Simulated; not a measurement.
# Cs6Cl12Sc2, r2SCAN: a self-consistent calculation at fixed positions

Program: an electronic-structure code (development build), plane waves with its own PAW datasets. The cell is disordered. It was generated, and needn't be a real material.

## Input

Lengths are in Å, energies in eV and positions fractional. Keys for the starting density, mixing and convergence are left out.

```yaml
crystal:
  lattice:
    - [7.963496, -0.26584, -1.714115]
    - [-1.520043, 9.612875, -0.284015]
    - [2.8339, -1.377694, 9.872268]
  atoms:
    - { symbol: Cs, position: [0.832996, 0.300005, 0.435094] }
    - { symbol: Cs, position: [0.785837, 0.754138, 0.537073] }
    - { symbol: Cs, position: [0.338376, 0.285383, 0.19719] }
    - { symbol: Cs, position: [0.566366, 0.962246, 0.909589] }
    - { symbol: Cs, position: [0.940102, 0.90597, 0.173578] }
    - { symbol: Cs, position: [0.124128, 0.623917, 0.829491] }
    - { symbol: Cl, position: [0.765365, 0.286688, 0.099345] }
    - { symbol: Cl, position: [0.480826, 0.181463, 0.623407] }
    - { symbol: Cl, position: [0.6785, 0.292932, 0.822293] }
    - { symbol: Cl, position: [0.986342, 0.143097, 0.954738] }
    - { symbol: Cl, position: [0.977621, 0.25784, 0.735443] }
    - { symbol: Cl, position: [0.288214, 0.029098, 0.439556] }
    - { symbol: Cl, position: [0.311268, 0.727092, 0.529034] }
    - { symbol: Cl, position: [0.512851, 0.615085, 0.97594] }
    - { symbol: Cl, position: [0.440694, 0.44652, 0.556264] }
    - { symbol: Cl, position: [0.6964, 0.539683, 0.770295] }
    - { symbol: Cl, position: [0.405746, 0.388409, 0.803077] }
    - { symbol: Cl, position: [0.773216, 0.544084, 0.061113] }
    - { symbol: Sc, position: [0.409534, 0.803117, 0.22751] }
    - { symbol: Sc, position: [0.17581, 0.997021, 0.719576] }
kpoints:
  mp_grid: { grid: [3, 2, 2], shift: [0.0, 0.0, 0.0] }
magnetization:
  spin_polarized: false
scf:
  occupations: { method: fermi_dirac }
  lower_state_search: "off"
hamiltonian:
  pseudopotentials: { kind: paw }
  xc: r2scan
basis:
  ecutwfc: 500
```

## Result

- Free energy: -51412.5908 eV per cell, -2570.6295 eV per atom (its zero depends on the PAW datasets)
- Energy extrapolated to zero smearing: -51412.2511 eV per cell
- Valence electrons: 160
- k-points at the start of the run: 8
- Spin: not polarised

Electrons near each atom are the smooth valence density's integral over a sphere (radii in Å: Cs 1.40, Cl 1.28, Sc 1.40). The spheres may overlap, only waves up to 11 Å⁻¹ are summed, and the values aren't ionic charges.

| Atom | Electrons |
|---|---|
| Cs 1 | 6.67 |
| Cs 2 | 6.66 |
| Cs 3 | 6.66 |
| Cs 4 | 6.68 |
| Cs 5 | 6.67 |
| Cs 6 | 6.67 |
| Cl 7 | 6.17 |
| Cl 8 | 6.14 |
| Cl 9 | 6.10 |
| Cl 10 | 6.16 |
| Cl 11 | 6.13 |
| Cl 12 | 6.16 |
| Cl 13 | 6.14 |
| Cl 14 | 6.15 |
| Cl 15 | 6.17 |
| Cl 16 | 6.23 |
| Cl 17 | 6.12 |
| Cl 18 | 6.14 |
| Sc 19 | 9.13 |
| Sc 20 | 9.09 |

Long-wave Fourier components of the smooth valence density, as its integral over the cell times exp(-iG·r), in electrons:

| h k l | d, Å | Re | Im |
|---|---|---|---|
| 0 0 1 | 10.143 | 7.47 | 23.1 |
| 0 1 0 | 9.400 | -2.58 | -9.91 |
| 1 0 0 | 8.014 | -15.8 | 1.61 |
| 0 1 -1 | 7.671 | -16.8 | 6.91 |
| 1 -1 0 | 6.678 | 2.94 | -12.6 |
| 1 0 1 | 6.403 | 4.50 | 16.4 |
| 0 1 1 | 6.315 | 5.29 | -11.0 |
| 1 0 -1 | 6.179 | 2.60 | 15.4 |
| 1 -1 1 | 6.063 | 9.16 | 13.5 |
| 1 1 0 | 5.648 | 21.5 | -21.5 |
| 1 -1 -1 | 5.193 | -7.34 | 5.35 |
| 1 1 -1 | 5.135 | 6.73 | -7.58 |
| 0 0 2 | 5.072 | -4.25 | -6.21 |
| 0 1 -2 | 4.873 | -7.08 | 7.59 |

This state isn't known to be the ground state.
